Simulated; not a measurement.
# RuSr2H6Ni, a composed functional: a self-consistent calculation at fixed positions

Program: an electronic-structure code (development build), plane waves with its own PAW datasets. The cell is a crystal's, with a point defect. It was generated, and needn't be a real material.

## Input

Lengths are in Å, energies in eV and positions fractional. Keys for the starting density, mixing and convergence are left out.

```yaml
crystal:
  lattice:
    - [0.223048, 3.747142, 3.568028]
    - [4.097211, -0.097384, 3.88846]
    - [3.967332, 3.937694, 0.032496]
  atoms:
    - { symbol: Ru, position: [0.994426, 1.4e-05, 0.00866] }
    - { symbol: Sr, position: [0.243974, 0.239583, 0.257424] }
    - { symbol: Sr, position: [0.750312, 0.751235, 0.749992] }
    - { symbol: H, position: [0.783139, 0.221862, 0.230157] }
    - { symbol: H, position: [0.223365, 0.781509, 0.226873] }
    - { symbol: H, position: [0.221321, 0.776414, 0.774103] }
    - { symbol: H, position: [0.771354, 0.21084, 0.790283] }
    - { symbol: H, position: [0.227978, 0.222841, 0.764459] }
    - { symbol: H, position: [0.773283, 0.777797, 0.226493] }
    - { symbol: Ni, position: [0.438387, 0.557118, 0.506015] }
kpoints:
  mp_grid: { grid: [4, 4, 4], shift: [0.5, 0.5, 0.0] }
magnetization:
  spin_polarized: false
scf:
  occupations: { method: fermi_dirac }
  lower_state_search: "off"
hamiltonian:
  pseudopotentials: { kind: paw }
  xc: { exchange: rpbe, correlation: pbe }
total_charge: -1
basis:
  ecutwfc: 420
```

## Result

- Free energy: -18921.0670 eV per cell, -1892.1067 eV per atom (its zero depends on the PAW datasets)
- Energy extrapolated to zero smearing: -18921.0435 eV per cell
- Valence electrons: 61
- k-points at the start of the run: 32
- Spin: not polarised

Electrons near each atom are the smooth valence density's integral over a sphere (radii in Å: Ru 1.40, Sr 1.40, H 0.66, Ni 1.38). The spheres may overlap, only waves up to 11 Å⁻¹ are summed, and the values aren't ionic charges.

| Atom | Electrons |
|---|---|
| Ru 1 | 15.80 |
| Sr 2 | 8.14 |
| Sr 3 | 8.16 |
| H 4 | 0.69 |
| H 5 | 0.70 |
| H 6 | 0.68 |
| H 7 | 0.70 |
| H 8 | 0.69 |
| H 9 | 0.72 |
| Ni 10 | 17.50 |

Long-wave Fourier components of the smooth valence density, as its integral over the cell times exp(-iG·r), in electrons:

| h k l | d, Å | Re | Im |
|---|---|---|---|
| 0 1 0 | 4.646 | -0.48 | 5.62 |
| 1 1 1 | 4.481 | -2.76 | -0.12 |
| 0 0 1 | 4.433 | -2.63 | -0.10 |
| 1 0 0 | 4.144 | -1.04 | -5.41 |
| 0 1 1 | 3.907 | 15.5 | -6.64 |
| 1 0 1 | 3.881 | 15.8 | 5.11 |
| 1 1 0 | 3.692 | 16.5 | 0.35 |
| 1 2 1 | 2.819 | 28.9 | -4.52 |
| 1 1 2 | 2.795 | 29.4 | -1.10 |
| 0 1 -1 | 2.785 | 28.8 | -3.27 |
| 1 -1 0 | 2.714 | 25.2 | 9.10 |
| 2 1 1 | 2.577 | 26.3 | 5.05 |
| 1 0 -1 | 2.566 | 25.9 | 6.39 |
| 1 2 2 | 2.408 | -3.32 | 4.30 |

This state isn't known to be the ground state.
